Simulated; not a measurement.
# Nb4Cr4Br4, r2SCAN: a self-consistent calculation at fixed positions

Program: an electronic-structure code (development build), plane waves with its own PAW datasets. The cell is a known structure type with other elements put in, then strained and with its atoms displaced. It was generated, and needn't be a real material.

## Input

Lengths are in Å, energies in eV and positions fractional. Keys for the starting density, mixing and convergence are left out.

```yaml
crystal:
  lattice:
    - [4.884593, -0.03146, -0.046033]
    - [-0.03146, 4.930357, 0.02647]
    - [-0.079103, 0.045486, 8.454776]
  atoms:
    - { symbol: Nb, position: [0.97881, 0.479749, 0.680273] }
    - { symbol: Nb, position: [0.520647, 0.00354, 0.680767] }
    - { symbol: Nb, position: [0.976338, 0.979032, 0.314505] }
    - { symbol: Nb, position: [0.444695, 0.473164, 0.340746] }
    - { symbol: Cr, position: [0.035231, 0.939815, 0.907389] }
    - { symbol: Cr, position: [0.52466, 0.481054, 0.913034] }
    - { symbol: Cr, position: [0.987206, 0.507121, 0.08067] }
    - { symbol: Cr, position: [0.477294, 0.057616, 0.066907] }
    - { symbol: Br, position: [0.997902, 0.005128, 0.597521] }
    - { symbol: Br, position: [0.513694, 0.482774, 0.643189] }
    - { symbol: Br, position: [0.989039, 0.497441, 0.358519] }
    - { symbol: Br, position: [0.439074, 0.003206, 0.377606] }
kpoints:
  mp_grid: { grid: [4, 4, 2], shift: [0.0, 0.0, 0.5] }
magnetization:
  spin_polarized: false
scf:
  occupations: { method: fermi_dirac }
  lower_state_search: "off"
hamiltonian:
  pseudopotentials: { kind: paw }
  xc: r2scan
basis:
  ecutwfc: 500
```

## Result

- Free energy: -42939.1787 eV per cell, -3578.2649 eV per atom (its zero depends on the PAW datasets)
- Energy extrapolated to zero smearing: -42938.9253 eV per cell
- Valence electrons: 136
- k-points at the start of the run: 16
- Spin: not polarised

Electrons near each atom are the smooth valence density's integral over a sphere (radii in Å: Nb 1.40, Cr 1.40, Br 1.40). The spheres may overlap, only waves up to 11 Å⁻¹ are summed, and the values aren't ionic charges.

| Atom | Electrons |
|---|---|
| Nb 1 | 11.69 |
| Nb 2 | 11.67 |
| Nb 3 | 11.83 |
| Nb 4 | 11.87 |
| Cr 5 | 13.05 |
| Cr 6 | 13.29 |
| Cr 7 | 13.15 |
| Cr 8 | 13.05 |
| Br 9 | 6.84 |
| Br 10 | 7.03 |
| Br 11 | 6.99 |
| Br 12 | 6.91 |

Long-wave Fourier components of the smooth valence density, as its integral over the cell times exp(-iG·r), in electrons:

| h k l | d, Å | Re | Im |
|---|---|---|---|
| 0 0 1 | 8.453 | 7.81 | 2.23 |
| 0 1 0 | 4.930 | -1.36 | -3.48 |
| 1 0 0 | 4.884 | 0.79 | -1.84 |
| 0 1 1 | 4.278 | -2.63 | 0.51 |
| 1 0 -1 | 4.263 | 4.35 | 2.86 |
| 0 1 -1 | 4.239 | 0.51 | 0.71 |
| 0 0 2 | 4.227 | 0.98 | 3.69 |
| 1 0 1 | 4.195 | -4.99 | -3.61 |
| 1 -1 0 | 3.492 | -0.63 | -14.8 |
| 1 1 0 | 3.448 | -0.56 | 6.88 |
| 1 -1 -1 | 3.251 | -4.44 | -12.0 |
| 1 0 -2 | 3.226 | -7.68 | -0.09 |
| 0 1 2 | 3.226 | -4.66 | -0.54 |
| 1 -1 1 | 3.204 | -0.72 | -12.3 |

This state isn't known to be the ground state.
